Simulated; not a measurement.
# NiF6Pt, PBE: a self-consistent calculation at fixed positions

Program: an electronic-structure code (development build), plane waves with its own PAW datasets. The cell is a slab in vacuum. It was generated, and needn't be a real material.

## Input

Lengths are in Å, energies in eV and positions fractional. Keys for the starting density, mixing and convergence are left out.

```yaml
crystal:
  lattice:
    - [4.882739, 0.0, 0.0]
    - [0.001841, 5.368491, 0.0]
    - [0.0, 0.0, 16.111773]
  atoms:
    - { symbol: Ni, position: [0.0067, 0.87875, 0.206324] }
    - { symbol: F, position: [0.830565, 0.585524, 0.184303] }
    - { symbol: F, position: [0.859137, 0.292832, 0.008847] }
    - { symbol: F, position: [0.41018, 0.424123, 0.101947] }
    - { symbol: F, position: [0.72394, 0.794169, 0.012771] }
    - { symbol: F, position: [0.703231, 0.071632, 0.181353] }
    - { symbol: F, position: [0.151558, 0.93904, 0.097669] }
    - { symbol: Pt, position: [0.545313, 0.372018, 0.208583] }
kpoints:
  mp_grid: { grid: [4, 4, 1], shift: [0.0, 0.5, 0.0] }
magnetization:
  spin_polarized: false
scf:
  occupations: { method: fermi_dirac }
  lower_state_search: "off"
hamiltonian:
  pseudopotentials: { kind: paw }
  xc: pbe
basis:
  ecutwfc: 420
```

## Result

- Free energy: -23194.7573 eV per cell, -2899.3447 eV per atom (its zero depends on the PAW datasets)
- Energy extrapolated to zero smearing: -23194.5225 eV per cell
- Valence electrons: 78
- k-points at the start of the run: 8
- Spin: not polarised

Electrons near each atom are the smooth valence density's integral over a sphere (radii in Å: Ni 1.38, F 0.96, Pt 1.40). The spheres may overlap, only waves up to 11 Å⁻¹ are summed, and the values aren't ionic charges.

| Atom | Electrons |
|---|---|
| Ni 1 | 17.75 |
| F 2 | 6.78 |
| F 3 | 6.32 |
| F 4 | 6.61 |
| F 5 | 6.31 |
| F 6 | 6.77 |
| F 7 | 6.50 |
| Pt 8 | 17.41 |

Long-wave Fourier components of the smooth valence density, as its integral over the cell times exp(-iG·r), in electrons:

| h k l | d, Å | Re | Im |
|---|---|---|---|
| 0 0 1 | 16.112 | 40.4 | -55.5 |
| 0 0 2 | 8.056 | -19.8 | -41.9 |
| 0 0 3 | 5.371 | -25.9 | 10.4 |
| 0 1 0 | 5.369 | 1.89 | 0.31 |
| 0 1 1 | 5.093 | 1.75 | -1.51 |
| 0 1 -1 | 5.093 | 0.48 | 1.55 |
| 1 0 0 | 4.883 | 4.48 | 17.5 |
| 1 0 1 | 4.673 | 12.3 | 7.61 |
| 1 0 -1 | 4.673 | -6.46 | 11.8 |
| 0 1 2 | 4.467 | -0.08 | -2.57 |
| 0 1 -2 | 4.467 | -1.41 | 0.79 |
| 1 0 2 | 4.176 | 3.56 | -3.16 |
| 1 0 -2 | 4.176 | -3.55 | -1.01 |
| 0 0 4 | 4.028 | 13.9 | 26.3 |

This state isn't known to be the ground state.
